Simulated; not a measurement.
# Br4GaSe7, LDA: a self-consistent calculation at fixed positions

Program: an electronic-structure code (development build), plane waves with its own PAW datasets. The cell is a crystal's, with a point defect. It was generated, and needn't be a real material.

## Input

Lengths are in Å, energies in eV and positions fractional. Keys for the starting density, mixing and convergence are left out.

```yaml
crystal:
  lattice:
    - [-0.107928, 5.618685, 5.777658]
    - [5.476093, -0.001805, 5.671535]
    - [5.50267, 5.539138, -0.028381]
  atoms:
    - { symbol: Br, position: [0.647935, 0.600743, 0.543345] }
    - { symbol: Br, position: [0.180453, 0.572934, 0.631197] }
    - { symbol: Br, position: [0.626079, 0.600963, 0.162543] }
    - { symbol: Br, position: [0.610651, 0.215792, 0.589738] }
    - { symbol: Ga, position: [0.043726, 0.994866, 0.965282] }
    - { symbol: Se, position: [0.347763, 0.363342, 0.383255] }
    - { symbol: Se, position: [0.873473, 0.409667, 0.334131] }
    - { symbol: Se, position: [0.373755, 0.340945, 0.895865] }
    - { symbol: Se, position: [0.856072, 0.880616, 0.821189] }
    - { symbol: Se, position: [0.461527, 0.816463, 0.863544] }
    - { symbol: Se, position: [0.922873, 0.855972, 0.403764] }
    - { symbol: Se, position: [0.889748, 0.359593, 0.879822] }
kpoints:
  mp_grid: { grid: [3, 3, 3], shift: [0.0, 0.0, 0.0] }
magnetization:
  spin_polarized: false
scf:
  occupations: { method: fermi_dirac, width: 0.0159 }
  lower_state_search: "off"
hamiltonian:
  pseudopotentials: { kind: paw }
  xc: lda
total_charge: -1
basis:
  ecutwfc: 420
```

## Result

- Free energy: -52151.7872 eV per cell, -4345.9823 eV per atom (its zero depends on the PAW datasets)
- Energy extrapolated to zero smearing: -52151.7818 eV per cell
- Valence electrons: 154
- k-points at the start of the run: 14
- Spin: not polarised

Electrons near each atom are the smooth valence density's integral over a sphere (radii in Å: Br 1.40, Ga 1.40, Se 1.40). The spheres may overlap, only waves up to 11 Å⁻¹ are summed, and the values aren't ionic charges.

| Atom | Electrons |
|---|---|
| Br 1 | 6.18 |
| Br 2 | 6.03 |
| Br 3 | 6.11 |
| Br 4 | 6.08 |
| Ga 5 | 11.78 |
| Se 6 | 14.73 |
| Se 7 | 15.06 |
| Se 8 | 14.78 |
| Se 9 | 14.73 |
| Se 10 | 14.78 |
| Se 11 | 14.74 |
| Se 12 | 14.88 |

Long-wave Fourier components of the smooth valence density, as its integral over the cell times exp(-iG·r), in electrons:

| h k l | d, Å | Re | Im |
|---|---|---|---|
| 1 0 0 | 6.601 | 12.4 | 16.2 |
| 0 0 1 | 6.477 | 8.19 | 18.9 |
| 0 1 0 | 6.439 | -14.5 | -3.42 |
| 1 1 1 | 6.433 | 1.55 | -24.1 |
| 1 1 0 | 5.737 | 4.10 | 10.2 |
| 1 0 1 | 5.579 | 1.03 | -12.5 |
| 0 1 1 | 5.542 | 8.32 | 15.7 |
| 1 0 -1 | 4.034 | -1.77 | 1.75 |
| 2 1 1 | 4.027 | 0.17 | -16.1 |
| 0 1 -1 | 3.973 | 21.9 | -15.2 |
| 1 -1 0 | 3.960 | 27.8 | 0.12 |
| 1 2 1 | 3.939 | 24.3 | -5.34 |
| 1 1 2 | 3.904 | 4.32 | -1.52 |
| 2 1 0 | 3.481 | 34.2 | 0.44 |

This state isn't known to be the ground state.
